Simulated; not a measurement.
# Os2, r2SCANh: a self-consistent calculation at fixed positions

Program: an electronic-structure code (development build), plane waves with its own PAW datasets. The cell matches entry 9008510 of the Crystallography Open Database, at 1.000 times its volume per atom.

## Input

Lengths are in Å, energies in eV and positions fractional. Keys for the starting density, mixing and convergence are left out.

```yaml
crystal:
  lattice:
    - [2.7353975, 0.0, 0.0]
    - [-1.36769875, 2.36892104, 0.0]
    - [0.0, 0.0, 4.31931186]
  atoms:
    - { symbol: Os, position: [0.33333, 0.66667, 0.25], spin: 2.0 }
    - { symbol: Os, position: [0.66666, 0.33333, 0.75], spin: 2.0 }
kpoints:
  mp_grid: { grid: [7, 7, 4], shift: [0, 0, 0] }
magnetization:
  spin_polarized: true
scf:
  occupations: { method: fermi_dirac, width: 0.011 }
hamiltonian:
  pseudopotentials: { kind: paw }
  xc: r2scanh
basis:
  ecutwfc: 500
```

## Result

- Free energy: -22791.8968 eV per cell, -11395.9484 eV per atom (its zero depends on the PAW datasets)
- Energy extrapolated to zero smearing: -22791.8968 eV per cell
- Valence electrons: 32
- k-points at the start of the run: 24
- Spin: collinear, with every site's spin moment under 0.01 μB

Electrons near each atom are the smooth valence density's integral over a sphere (radii in Å: Os 1.40). The spheres may overlap, only waves up to 11 Å⁻¹ are summed, and the values aren't ionic charges.

| Atom | Electrons |
|---|---|
| Os 1 | 15.19 |
| Os 2 | 15.19 |

Long-wave Fourier components of the smooth valence density, as its integral over the cell times exp(-iG·r), in electrons:

| h k l | d, Å | Re | Im |
|---|---|---|---|
| 0 1 0 | 2.369 | -6.70 | 0.00 |
| 1 0 0 | 2.369 | -6.70 | 0.00 |
| 1 -1 0 | 2.369 | -6.70 | 0.00 |
| 0 0 2 | 2.160 | -11.6 | 0.00 |
| 0 1 1 | 2.077 | 9.37 | 0.00 |
| 0 1 -1 | 2.077 | -9.37 | 0.00 |
| 1 0 1 | 2.077 | -9.37 | 0.00 |
| 1 0 -1 | 2.077 | 9.37 | 0.00 |
| 1 -1 1 | 2.077 | 9.37 | 0.00 |
| 1 -1 -1 | 2.077 | -9.37 | 0.00 |
| 0 1 2 | 1.596 | 3.05 | 0.00 |
| 0 1 -2 | 1.596 | 3.05 | 0.00 |
| 1 0 2 | 1.596 | 3.05 | 0.00 |
| 1 0 -2 | 1.596 | 3.05 | 0.00 |

This state isn't known to be the ground state.
